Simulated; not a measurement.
# P6Cd4Br2, a composed functional: a self-consistent calculation at fixed positions

Program: an electronic-structure code (development build), plane waves with its own PAW datasets. The cell is a crystal's, with a point defect. It was generated, and needn't be a real material.

## Input

Lengths are in Å, energies in eV and positions fractional. Keys for the starting density, mixing and convergence are left out.

```yaml
crystal:
  lattice:
    - [4.132142, 4.676557, -0.013613]
    - [4.130202, -4.674833, -0.12724]
    - [1.507279, -0.092392, -7.472532]
  atoms:
    - { symbol: P, position: [0.141693, 0.843843, 0.987733] }
    - { symbol: Cd, position: [0.836474, 0.124864, 0.504683] }
    - { symbol: Cd, position: [0.645995, 0.36711, 0.93118] }
    - { symbol: Cd, position: [0.354602, 0.640005, 0.42262] }
    - { symbol: P, position: [0.157981, 0.103165, 0.693914] }
    - { symbol: P, position: [0.096451, 0.158381, 0.186108] }
    - { symbol: P, position: [0.045168, 0.456796, 0.985295] }
    - { symbol: P, position: [0.447758, 0.039029, 0.486082] }
    - { symbol: P, position: [0.422238, 0.328153, 0.214264] }
    - { symbol: Cd, position: [0.351131, 0.42614, 0.717025] }
    - { symbol: Br, position: [0.634643, 0.903585, 0.925013] }
    - { symbol: Br, position: [0.867733, 0.59615, 0.434502] }
kpoints:
  mp_grid: { grid: [3, 3, 3], shift: [0.0, 0.5, 0.0] }
magnetization:
  spin_polarized: false
scf:
  occupations: { method: gaussian, width: 0.0889 }
  lower_state_search: "off"
hamiltonian:
  pseudopotentials: { kind: paw }
  xc: { exchange: rpbe, correlation: pbe }
basis:
  ecutwfc: 420
```

## Result

- Free energy: -43181.0298 eV per cell, -3598.4191 eV per atom (its zero depends on the PAW datasets)
- Energy extrapolated to zero smearing: -43181.0203 eV per cell
- Valence electrons: 124
- k-points at the start of the run: 14
- Spin: not polarised

Electrons near each atom are the smooth valence density's integral over a sphere (radii in Å: P 1.39, Cd 1.40, Br 1.40). The spheres may overlap, only waves up to 11 Å⁻¹ are summed, and the values aren't ionic charges.

| Atom | Electrons |
|---|---|
| P 1 | 4.08 |
| Cd 2 | 18.73 |
| Cd 3 | 18.84 |
| Cd 4 | 18.77 |
| P 5 | 4.57 |
| P 6 | 4.50 |
| P 7 | 4.48 |
| P 8 | 4.44 |
| P 9 | 4.53 |
| Cd 10 | 19.09 |
| Br 11 | 5.99 |
| Br 12 | 6.04 |

Long-wave Fourier components of the smooth valence density, as its integral over the cell times exp(-iG·r), in electrons:

| h k l | d, Å | Re | Im |
|---|---|---|---|
| 0 0 1 | 7.444 | -16.7 | 14.4 |
| 1 0 0 | 6.126 | -18.7 | -3.19 |
| 0 1 0 | 6.093 | -21.2 | -21.4 |
| 0 1 1 | 5.189 | 7.84 | -16.6 |
| 1 0 1 | 5.112 | -4.31 | 0.57 |
| 1 -1 0 | 4.675 | 5.31 | 18.8 |
| 1 0 -1 | 4.423 | -5.13 | 18.4 |
| 0 1 -1 | 4.351 | -21.8 | 0.97 |
| 1 1 0 | 4.036 | 37.7 | 15.9 |
| 1 -1 -1 | 4.003 | -1.62 | -47.6 |
| 1 1 1 | 3.917 | -25.1 | -3.65 |
| 1 -1 1 | 3.916 | 3.99 | -23.8 |
| 0 0 2 | 3.722 | 26.2 | 19.9 |
| 0 1 2 | 3.462 | -0.22 | -9.26 |

This state isn't known to be the ground state.
